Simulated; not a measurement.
# F6Au2K2, r2SCAN: a self-consistent calculation at fixed positions

Program: an electronic-structure code (development build), plane waves with its own PAW datasets. The cell is a known structure type with other elements put in, at an estimated volume, with no exact symmetry. It was generated, and needn't be a real material.

## Input

Lengths are in Å, energies in eV and positions fractional. Keys for the starting density, mixing and convergence are left out.

```yaml
crystal:
  lattice:
    - [-3.02006372, 2.98460003, 3.91165108]
    - [3.03155154, -3.03265915, 3.9570028]
    - [3.00559905, 3.01819449, -3.94825321]
  atoms:
    - { symbol: F, position: [0.727065, 0.217203, 0.932659] }
    - { symbol: F, position: [0.258296, 0.266154, 0.511866] }
    - { symbol: F, position: [0.27113, 0.8029, 0.040834] }
    - { symbol: F, position: [0.782051, 0.738714, 0.501346] }
    - { symbol: Au, position: [0.463856, 0.976492, 0.490836] }
    - { symbol: Au, position: [0.014699, 0.487418, 0.500649] }
    - { symbol: K, position: [0.221066, 0.250273, 0.986537] }
    - { symbol: K, position: [0.730171, 0.773672, 0.029382] }
    - { symbol: F, position: [0.741484, 0.230893, 0.49345] }
    - { symbol: F, position: [0.260355, 0.749191, 0.476706] }
kpoints:
  mp_grid: { grid: [4, 4, 4], shift: [0.0, 0.5, 0.0] }
magnetization:
  spin_polarized: false
scf:
  occupations: { method: fermi_dirac }
  lower_state_search: "off"
hamiltonian:
  pseudopotentials: { kind: paw }
  xc: r2scan
basis:
  ecutwfc: 500
```

## Result

- Free energy: -34266.5260 eV per cell, -3426.6526 eV per atom (its zero depends on the PAW datasets)
- Energy extrapolated to zero smearing: -34266.5181 eV per cell
- Valence electrons: 98
- k-points at the start of the run: 32
- Spin: not polarised

Electrons near each atom are the smooth valence density's integral over a sphere (radii in Å: F 0.96, Au 1.40, K 1.40). The spheres may overlap, only waves up to 11 Å⁻¹ are summed, and the values aren't ionic charges.

| Atom | Electrons |
|---|---|
| F 1 | 6.80 |
| F 2 | 6.80 |
| F 3 | 6.78 |
| F 4 | 6.74 |
| Au 5 | 19.26 |
| Au 6 | 18.14 |
| K 7 | 7.83 |
| K 8 | 7.83 |
| F 9 | 6.78 |
| F 10 | 7.11 |

Long-wave Fourier components of the smooth valence density, as its integral over the cell times exp(-iG·r), in electrons:

| h k l | d, Å | Re | Im |
|---|---|---|---|
| 0 1 -1 | 4.801 | -2.28 | 0.16 |
| 0 1 0 | 4.796 | 3.78 | 0.76 |
| 1 0 -1 | 4.783 | 0.88 | 3.30 |
| 1 0 0 | 4.745 | -0.71 | -4.79 |
| 1 -1 0 | 4.267 | -29.0 | 2.95 |
| 0 0 1 | 4.246 | -29.6 | -1.10 |
| 1 1 -1 | 3.934 | 27.6 | 0.09 |
| 1 -1 -1 | 3.018 | 23.0 | 0.11 |
| 1 -1 1 | 3.001 | 22.4 | 1.62 |
| 0 2 -1 | 2.908 | -21.1 | -0.88 |
| 1 1 -2 | 2.896 | -22.0 | -7.57 |
| 2 0 -1 | 2.877 | -20.4 | -8.17 |
| 1 1 0 | 2.877 | -21.6 | -3.17 |
| 1 -2 0 | 2.562 | -5.83 | -1.78 |

This state isn't known to be the ground state.
